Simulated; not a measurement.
# Sr4Au4Bi4, r2SCAN: a self-consistent calculation at fixed positions

Program: an electronic-structure code (development build), plane waves with its own PAW datasets. The cell is strained, with displaced atoms. It was generated, and needn't be a real material.

## Input

Lengths are in Å, energies in eV and positions fractional. Keys for the starting density, mixing and convergence are left out.

```yaml
crystal:
  lattice:
    - [7.284366, 4.197679, 0.011005]
    - [-2.388321, 4.128741, -0.03112]
    - [2.486137, 4.120189, 8.685052]
  atoms:
    - { symbol: Sr, position: [0.038705, 0.379732, 0.248387] }
    - { symbol: Sr, position: [0.538067, 0.87302, 0.25435] }
    - { symbol: Sr, position: [0.456396, 0.120761, 0.751286] }
    - { symbol: Sr, position: [0.951852, 0.631743, 0.750652] }
    - { symbol: Au, position: [0.996572, 0.011341, 0.996583] }
    - { symbol: Au, position: [0.50294, 0.491695, 0.003888] }
    - { symbol: Au, position: [0.254472, 0.247172, 0.493194] }
    - { symbol: Au, position: [0.748052, 0.751125, 0.502672] }
    - { symbol: Bi, position: [0.293366, 0.622338, 0.748729] }
    - { symbol: Bi, position: [0.795025, 0.124826, 0.748135] }
    - { symbol: Bi, position: [0.203878, 0.866931, 0.249449] }
    - { symbol: Bi, position: [0.713327, 0.384456, 0.244339] }
kpoints:
  mp_grid: { grid: [3, 4, 2], shift: [0.0, 0.0, 0.5] }
magnetization:
  spin_polarized: false
scf:
  occupations: { method: fermi_dirac }
  lower_state_search: "off"
hamiltonian:
  pseudopotentials: { kind: paw }
  xc: r2scan
basis:
  ecutwfc: 500
```

## Result

- Free energy: -116515.5852 eV per cell, -9709.6321 eV per atom (its zero depends on the PAW datasets)
- Energy extrapolated to zero smearing: -116515.5145 eV per cell
- Valence electrons: 176
- k-points at the start of the run: 12
- Spin: not polarised

Electrons near each atom are the smooth valence density's integral over a sphere (radii in Å: Sr 1.40, Au 1.40, Bi 1.40). The spheres may overlap, only waves up to 11 Å⁻¹ are summed, and the values aren't ionic charges.

| Atom | Electrons |
|---|---|
| Sr 1 | 8.29 |
| Sr 2 | 8.25 |
| Sr 3 | 8.27 |
| Sr 4 | 8.28 |
| Au 5 | 17.69 |
| Au 6 | 17.69 |
| Au 7 | 17.70 |
| Au 8 | 17.70 |
| Bi 9 | 13.05 |
| Bi 10 | 13.07 |
| Bi 11 | 13.05 |
| Bi 12 | 13.06 |

Long-wave Fourier components of the smooth valence density, as the integral over the cell of the density times exp(-iG·r), in electrons:

| h k l | d, Å | Re | Im |
|---|---|---|---|
| 0 0 1 | 8.694 | 0.23 | -0.51 |
| 1 0 1 | 7.577 | -0.21 | 1.10 |
| 1 0 0 | 7.561 | 0.12 | 1.07 |
| 1 0 2 | 4.778 | 1.19 | 1.38 |
| 1 0 -1 | 4.766 | 1.71 | 0.73 |
| 0 1 0 | 4.615 | -0.49 | -0.61 |
| 0 1 1 | 4.584 | -0.90 | -0.35 |
| 0 0 2 | 4.347 | -9.78 | -0.19 |
| 2 0 1 | 4.204 | 24.5 | -0.52 |
| 1 -1 0 | 4.151 | 25.7 | -0.23 |
| 1 1 1 | 4.146 | 25.6 | -0.20 |
| 2 0 2 | 3.788 | 13.4 | -0.55 |
| 2 0 0 | 3.781 | -13.6 | 2.09 |
| 1 -1 1 | 3.765 | -14.3 | 0.65 |

This state isn't known to be the ground state.
